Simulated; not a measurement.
# Lu7Se2Pt2, a composed functional: a self-consistent calculation at fixed positions

Program: an electronic-structure code (development build), plane waves with its own PAW datasets. The cell is a known structure type with other elements put in, at an estimated volume. It was generated, and needn't be a real material.

## Input

Lengths are in Å, energies in eV and positions fractional. Keys for the starting density, mixing and convergence are left out.

```yaml
crystal:
  lattice:
    - [-1.933651, 7.562152, 4.703718]
    - [3.867301, 0.0, 0.0]
    - [1.933651, 7.562152, -4.703718]
  atoms:
    - { symbol: Lu, position: [0.0008, 0.0008, 0.9992] }
    - { symbol: Se, position: [0.2673, 0.7673, 0.7327] }
    - { symbol: Lu, position: [0.9094, 0.2657, 0.378] }
    - { symbol: Lu, position: [0.622, 0.2657, 0.0906] }
    - { symbol: Pt, position: [0.696, 0.9325, 0.831] }
    - { symbol: Pt, position: [0.169, 0.9325, 0.304] }
    - { symbol: Lu, position: [0.3102, 0.6267, 0.0568] }
    - { symbol: Lu, position: [0.9432, 0.6267, 0.6898] }
    - { symbol: Lu, position: [0.2868, 0.4172, 0.4524] }
    - { symbol: Lu, position: [0.5476, 0.4172, 0.7132] }
    - { symbol: Se, position: [0.6611, 0.6611, 0.3389] }
kpoints:
  mp_grid: { grid: [3, 5, 3], shift: [0.5, 0.5, 0.5] }
magnetization:
  spin_polarized: false
scf:
  occupations: { method: fermi_dirac, width: 0.0348 }
  lower_state_search: "off"
hamiltonian:
  pseudopotentials: { kind: paw }
  xc: { exchange: { slater: 0.16, rpw86: 0.84 }, correlation: lyp }
basis:
  ecutwfc: 420
```

## Result

- Free energy: -139098.3254 eV per cell, -12645.3023 eV per atom (its zero depends on the PAW datasets)
- Energy extrapolated to zero smearing: -139098.3071 eV per cell
- Valence electrons: 243
- k-points at the start of the run: 16
- Spin: not polarised

Electrons near each atom are the smooth valence density's integral over a sphere (radii in Å: Lu 1.40, Se 1.40, Pt 1.40). The spheres may overlap, only waves up to 11 Å⁻¹ are summed, and the values aren't ionic charges.

| Atom | Electrons |
|---|---|
| Lu 1 | 22.76 |
| Se 2 | 15.11 |
| Lu 3 | 22.86 |
| Lu 4 | 22.86 |
| Pt 5 | 17.13 |
| Pt 6 | 17.13 |
| Lu 7 | 22.95 |
| Lu 8 | 22.95 |
| Lu 9 | 22.90 |
| Lu 10 | 22.90 |
| Se 11 | 15.11 |

Long-wave Fourier components of the smooth valence density, as its integral over the cell times exp(-iG·r), in electrons:

| h k l | d, Å | Re | Im |
|---|---|---|---|
| 1 0 0 | 7.988 | 4.85 | -1.74 |
| 0 0 1 | 7.988 | 4.85 | 1.74 |
| 1 0 1 | 7.562 | -24.8 | 0.00 |
| 1 0 -1 | 4.704 | 0.41 | 14.9 |
| 1 0 2 | 4.444 | 2.15 | -1.75 |
| 2 0 1 | 4.444 | 2.15 | 1.75 |
| 2 0 0 | 3.994 | -7.55 | -6.40 |
| 0 0 2 | 3.994 | -7.55 | 6.40 |
| 2 0 2 | 3.781 | -7.71 | 0.00 |
| 0 1 1 | 3.747 | 8.11 | 0.00 |
| 1 -1 0 | 3.747 | 8.11 | 0.00 |
| 0 1 0 | 3.577 | -26.1 | 3.23 |
| 1 -1 -1 | 3.577 | -26.1 | 3.23 |
| 0 1 2 | 3.233 | 11.7 | -3.90 |

This state isn't known to be the ground state.
